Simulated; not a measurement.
# Sn7O16, PBE +U: a self-consistent calculation at fixed positions

Program: an electronic-structure code (development build), plane waves with its own PAW datasets. The cell is a crystal's, with a point defect. It was generated, and needn't be a real material.

## Input

Lengths are in Å, energies in eV and positions fractional. Keys for the starting density, mixing and convergence are left out.

```yaml
crystal:
  lattice:
    - [4.76214465, 4.76214465, 0.0]
    - [-4.76214465, 4.76214465, 0.0]
    - [0.0, 0.0, 6.28603094]
  atoms:
    - { symbol: Sn, position: [0.0, 0.98804756, 0.486072501] }
    - { symbol: Sn, position: [0.5, 0.5, 0.0] }
    - { symbol: Sn, position: [0.5, 0.5, 0.5] }
    - { symbol: Sn, position: [0.510869333, 0.0, 0.264911341] }
    - { symbol: Sn, position: [0.510869333, 0.0, 0.735088659] }
    - { symbol: Sn, position: [0.0, 0.5, 0.25] }
    - { symbol: Sn, position: [0.0, 0.517648079, 0.750675341] }
    - { symbol: O, position: [0.317767341, 0.0, 0.0], spin: 1.0 }
    - { symbol: O, position: [0.304, 0.0, 0.5] }
    - { symbol: O, position: [0.804, 0.5, 0.0] }
    - { symbol: O, position: [0.804, 0.5, 0.5] }
    - { symbol: O, position: [0.682232659, 0.0, 0.0] }
    - { symbol: O, position: [0.696, 0.0, 0.5] }
    - { symbol: O, position: [0.196, 0.5, 0.0] }
    - { symbol: O, position: [0.196, 0.5, 0.5] }
    - { symbol: O, position: [0.5, 0.696, 0.25] }
    - { symbol: O, position: [0.5, 0.696, 0.75] }
    - { symbol: O, position: [0.0, 0.20485478, 0.261294362] }
    - { symbol: O, position: [0.0, 0.20485478, 0.738705638], spin: 1.0 }
    - { symbol: O, position: [0.5, 0.304, 0.25] }
    - { symbol: O, position: [0.5, 0.304, 0.75] }
    - { symbol: O, position: [0.0, 0.79514522, 0.261294362] }
    - { symbol: O, position: [0.0, 0.79514522, 0.738705638] }
kpoints:
  mp_grid: { grid: [3, 3, 3], shift: [0.5, 0.5, 0.5] }
magnetization:
  spin_polarized: true
scf:
  occupations: { method: fermi_dirac }
hamiltonian:
  pseudopotentials: { kind: paw }
  xc: pbe
  hubbard:
    projectors: all-electron-ortho-atomic
    sites: [{ species: O, l: p, u_eff: 5.94 }]
basis:
  ecutwfc: 420
total_charge: -2
```

## Result

- Free energy: -51186.1060 eV per cell, -2225.4829 eV per atom (its zero depends on the PAW datasets)
- Energy extrapolated to zero smearing: -51186.1060 eV per cell
- Valence electrons: 196
- k-points at the start of the run: 14
- Spin: collinear
- Total spin moment of the cell: about 2.0 μB

Electrons near each atom are the smooth valence density's integral over a sphere (radii in Å: Sn 1.40, O 0.95). The spheres may overlap, only waves up to 11 Å⁻¹ are summed, and the values aren't ionic charges. The spin moments are the program's own, from other spheres that don't overlap.

| Atom | Electrons | Spin moment, μB |
|---|---|---|
| Sn 1 | 12.80 | 0.00 |
| Sn 2 | 12.71 | 0.00 |
| Sn 3 | 12.75 | 0.00 |
| Sn 4 | 12.88 | -0.01 |
| Sn 5 | 12.89 | -0.01 |
| Sn 6 | 12.87 | 0.00 |
| Sn 7 | 12.93 | 0.00 |
| O 8 | 5.54 | 0.71 |
| O 9 | 5.90 | 0.00 |
| O 10 | 5.88 | 0.00 |
| O 11 | 5.89 | 0.00 |
| O 12 | 5.72 | 0.26 |
| O 13 | 5.98 | 0.00 |
| O 14 | 5.88 | 0.00 |
| O 15 | 5.89 | 0.01 |
| O 16 | 5.89 | -0.01 |
| O 17 | 5.89 | -0.01 |
| O 18 | 5.79 | 0.04 |
| O 19 | 5.49 | 0.82 |
| O 20 | 5.89 | -0.01 |
| O 21 | 5.89 | -0.01 |
| O 22 | 5.86 | 0.01 |
| O 23 | 5.86 | 0.01 |

Long-wave Fourier components of the smooth valence density, as its integral over the cell times exp(-iG·r), in electrons:

| h k l | d, Å | Re | Im |
|---|---|---|---|
| 0 1 0 | 6.735 | -13.1 | 2.43 |
| 1 0 0 | 6.735 | -12.5 | 1.69 |
| 0 0 1 | 6.286 | -15.4 | -1.26 |
| 1 1 0 | 4.762 | -12.5 | 3.77 |
| 1 -1 0 | 4.762 | -12.5 | -0.73 |
| 0 1 1 | 4.595 | -14.0 | -1.70 |
| 0 1 -1 | 4.595 | -11.3 | 0.14 |
| 1 0 1 | 4.595 | -10.7 | -1.21 |
| 1 0 -1 | 4.595 | -10.7 | 1.19 |
| 1 1 1 | 3.796 | -10.0 | -1.53 |
| 1 1 -1 | 3.796 | -7.59 | 0.16 |
| 1 -1 1 | 3.796 | -7.48 | -0.10 |
| 1 -1 -1 | 3.796 | -9.98 | 1.57 |
| 0 2 0 | 3.367 | 67.6 | -0.41 |

This state isn't known to be the ground state.
